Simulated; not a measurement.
# CaCrO3, a composed functional: a self-consistent calculation at fixed positions

Program: an electronic-structure code (development build), plane waves with its own PAW datasets. The cell is a known structure type with other elements put in, at an estimated volume. It was generated, and needn't be a real material.

## Input

Lengths are in Å, energies in eV and positions fractional. Keys for the starting density, mixing and convergence are left out.

```yaml
crystal:
  lattice:
    - [2.61497341, 2.64653853, 0.0]
    - [2.61497341, -2.64653853, 0.0]
    - [0.0, 0.0, -3.72567202]
  atoms:
    - { symbol: Ca, position: [0.5, 0.5, 0.0] }
    - { symbol: Cr, position: [0.0, 0.0, 0.5], spin: 3.0 }
    - { symbol: O, position: [0.0, 0.0, 0.0] }
    - { symbol: O, position: [0.5, 0.0, 0.5] }
    - { symbol: O, position: [0.0, 0.5, 0.5] }
kpoints:
  mp_grid: { grid: [5, 5, 5], shift: [0, 0, 0] }
magnetization:
  spin_polarized: true
scf:
  occupations: { method: fermi_dirac }
hamiltonian:
  pseudopotentials: { kind: paw }
  xc:
    exchange: pbe
    correlation: pbe
    exx: { coeff: 0.288, omega: 0.133 }
basis:
  ecutwfc: 420
```

## Result

- Free energy: -6900.1788 eV per cell, -1380.0358 eV per atom (its zero depends on the PAW datasets)
- Energy extrapolated to zero smearing: -6900.1785 eV per cell
- Valence electrons: 42
- k-points at the start of the run: 27
- Spin: collinear
- Total spin moment of the cell: about 2.0 μB

Electrons near each atom are the smooth valence density's integral over a sphere (radii in Å: Ca 1.40, Cr 1.40, O 0.95). The spheres may overlap, only waves up to 11 Å⁻¹ are summed, and the values aren't ionic charges. The spin moments are the program's own, from other spheres that don't overlap.

| Atom | Electrons | Spin moment, μB |
|---|---|---|
| Ca 1 | 8.40 | 0.00 |
| Cr 2 | 15.16 | 1.62 |
| O 3 | 5.83 | 0.02 |
| O 4 | 5.83 | 0.02 |
| O 5 | 5.83 | 0.02 |

Long-wave Fourier components of the smooth valence density, as the integral over the cell of the density times exp(-iG·r), in electrons:

| h k l | d, Å | Re | Im |
|---|---|---|---|
| 0 0 1 | 3.726 | -8.81 | 0.00 |
| 1 0 0 | 3.720 | 8.81 | 0.00 |
| 0 1 0 | 3.720 | 8.81 | 0.00 |
| 1 -1 0 | 2.647 | 9.23 | 0.00 |
| 0 1 1 | 2.632 | -9.10 | 0.00 |
| 0 1 -1 | 2.632 | -9.19 | 0.00 |
| 1 0 1 | 2.632 | -9.19 | 0.00 |
| 1 0 -1 | 2.632 | -9.10 | 0.00 |
| 1 1 0 | 2.615 | 9.05 | 0.00 |
| 1 -1 1 | 2.158 | 7.05 | 0.00 |
| 1 -1 -1 | 2.158 | 7.09 | 0.00 |
| 1 1 1 | 2.140 | 6.99 | 0.00 |
| 1 1 -1 | 2.140 | 6.99 | 0.00 |
| 0 0 2 | 1.863 | 17.4 | 0.00 |

This state isn't known to be the ground state. A hybrid can settle in a wrong state on a partly filled d or f shell, so these values are doubtful.
